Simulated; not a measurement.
# Ba3Y2S7, a composed functional: a self-consistent calculation at fixed positions

Program: an electronic-structure code (development build), plane waves with its own PAW datasets. The cell is a known structure type with other elements put in, then strained and with its atoms displaced. It was generated, and needn't be a real material.

## Input

Lengths are in Å, energies in eV and positions fractional. Keys for the starting density, mixing and convergence are left out.

```yaml
crystal:
  lattice:
    - [0.009966, 5.14704, 6.0e-05]
    - [5.175606, 0.009966, 0.01589]
    - [2.55225, 2.578351, -13.134778]
  atoms:
    - { symbol: Ba, position: [0.968265, 0.972241, 0.009792] }
    - { symbol: Ba, position: [0.18259, 0.189255, 0.638039] }
    - { symbol: Ba, position: [0.81607, 0.831741, 0.374123] }
    - { symbol: "Y", position: [0.426102, 0.392942, 0.199628] }
    - { symbol: "Y", position: [0.552958, 0.573133, 0.795869] }
    - { symbol: S, position: [0.932397, 0.454805, 0.205645] }
    - { symbol: S, position: [0.431148, 0.886112, 0.202152] }
    - { symbol: S, position: [0.083922, 0.565279, 0.804814] }
    - { symbol: S, position: [0.590324, 0.091659, 0.817609] }
    - { symbol: S, position: [0.271399, 0.315233, 0.39476] }
    - { symbol: S, position: [0.719705, 0.707513, 0.589323] }
    - { symbol: S, position: [0.482886, 0.508372, 0.01252] }
kpoints:
  mp_grid: { grid: [4, 4, 2], shift: [0.5, 0.0, 0.0] }
magnetization:
  spin_polarized: false
scf:
  occupations: { method: gaussian, width: 0.2816 }
  lower_state_search: "off"
hamiltonian:
  pseudopotentials: { kind: paw }
  xc: { exchange: r2scan, correlation: pbesol }
basis:
  ecutwfc: 500
```

## Result

- Free energy: -32041.5064 eV per cell, -2670.1255 eV per atom (its zero depends on the PAW datasets)
- Energy extrapolated to zero smearing: -32041.3225 eV per cell
- Valence electrons: 94
- k-points at the start of the run: 16
- Spin: not polarised

Electrons near each atom are the smooth valence density's integral over a sphere (radii in Å: Ba 1.40, Y 1.40, S 1.32). The spheres may overlap, only waves up to 11 Å⁻¹ are summed, and the values aren't ionic charges.

| Atom | Electrons |
|---|---|
| Ba 1 | 7.26 |
| Ba 2 | 7.28 |
| Ba 3 | 7.33 |
| Y 4 | 9.10 |
| Y 5 | 9.01 |
| S 6 | 5.39 |
| S 7 | 5.40 |
| S 8 | 5.46 |
| S 9 | 5.41 |
| S 10 | 5.28 |
| S 11 | 5.33 |
| S 12 | 5.34 |

Long-wave Fourier components of the smooth valence density, as its integral over the cell times exp(-iG·r), in electrons:

| h k l | d, Å | Re | Im |
|---|---|---|---|
| 0 0 1 | 13.143 | 6.87 | -1.31 |
| 0 0 2 | 6.571 | -16.2 | -0.17 |
| 0 1 0 | 5.084 | -10.8 | 0.90 |
| 0 1 1 | 5.072 | -6.01 | -0.06 |
| 1 0 0 | 5.051 | -9.33 | -0.06 |
| 1 0 1 | 5.051 | -8.08 | -0.25 |
| 0 1 -1 | 4.468 | -1.01 | 0.67 |
| 0 1 2 | 4.444 | 6.40 | 3.23 |
| 1 0 -1 | 4.438 | -2.43 | 0.09 |
| 1 0 2 | 4.438 | 5.00 | 3.12 |
| 0 0 3 | 4.381 | -5.07 | -1.15 |
| 0 1 -2 | 3.700 | 14.4 | 1.95 |
| 1 0 -2 | 3.678 | 14.3 | 2.47 |
| 1 0 3 | 3.678 | 14.3 | -1.00 |

This state isn't known to be the ground state.
